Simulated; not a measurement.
# S4Ta2, PBE: a self-consistent calculation at fixed positions

Program: an electronic-structure code (development build), plane waves with its own PAW datasets. The cell matches entry 1530016 of the Crystallography Open Database, at 1.027 times its volume per atom.

## Input

Lengths are in Å, energies in eV and positions fractional. Keys for the starting density, mixing and convergence are left out.

```yaml
crystal:
  lattice:
    - [1.682934, 2.914926, 0.0]
    - [-1.682934, 2.914926, 0.0]
    - [0.0, 0.0, 18.342768]
  atoms:
    - { symbol: S, position: [0.0, 0.0, 0.1648] }
    - { symbol: S, position: [0.0, 0.0, 0.3352] }
    - { symbol: S, position: [0.0, 0.0, 0.6648] }
    - { symbol: S, position: [0.0, 0.0, 0.8352] }
    - { symbol: Ta, position: [0.6667, 0.6666, 0.25] }
    - { symbol: Ta, position: [0.3333, 0.3334, 0.75] }
kpoints:
  mp_grid: { grid: [6, 6, 1], shift: [0.0, 0.0, 0.5] }
magnetization:
  spin_polarized: false
scf:
  occupations: { method: fermi_dirac }
  lower_state_search: "off"
hamiltonian:
  pseudopotentials: { kind: paw }
  xc: pbe
basis:
  ecutwfc: 420
```

## Result

- Free energy: -23479.1808 eV per cell, -3913.1968 eV per atom (its zero depends on the PAW datasets)
- Energy extrapolated to zero smearing: -23479.1032 eV per cell
- Valence electrons: 50
- k-points at the start of the run: 13
- Spin: not polarised

Electrons near each atom are the smooth valence density's integral over a sphere (radii in Å: S 1.32, Ta 1.40). The spheres may overlap, only waves up to 11 Å⁻¹ are summed, and the values aren't ionic charges.

| Atom | Electrons |
|---|---|
| S 1 | 5.44 |
| S 2 | 5.44 |
| S 3 | 5.44 |
| S 4 | 5.44 |
| Ta 5 | 11.25 |
| Ta 6 | 11.25 |

Long-wave Fourier components of the smooth valence density, as its integral over the cell times exp(-iG·r), in electrons:

| h k l | d, Å | Re | Im |
|---|---|---|---|
| 0 0 2 | 9.171 | -34.2 | 0.00 |
| 0 0 4 | 4.586 | 9.67 | 0.00 |
| 0 0 6 | 3.057 | -2.54 | 0.00 |
| 0 1 0 | 2.915 | 3.73 | 0.00 |
| 1 0 0 | 2.915 | 3.74 | 0.00 |
| 1 1 0 | 2.915 | 3.74 | 0.00 |
| 0 1 1 | 2.879 | 10.7 | 0.00 |
| 0 1 -1 | 2.879 | -10.7 | 0.00 |
| 1 0 1 | 2.879 | 10.7 | 0.00 |
| 1 0 -1 | 2.879 | -10.7 | 0.00 |
| 1 1 1 | 2.879 | -10.7 | 0.00 |
| 1 1 -1 | 2.879 | 10.7 | 0.00 |
| 0 1 2 | 2.778 | 1.46 | 0.00 |
| 0 1 -2 | 2.778 | 1.46 | 0.00 |

This state isn't known to be the ground state.
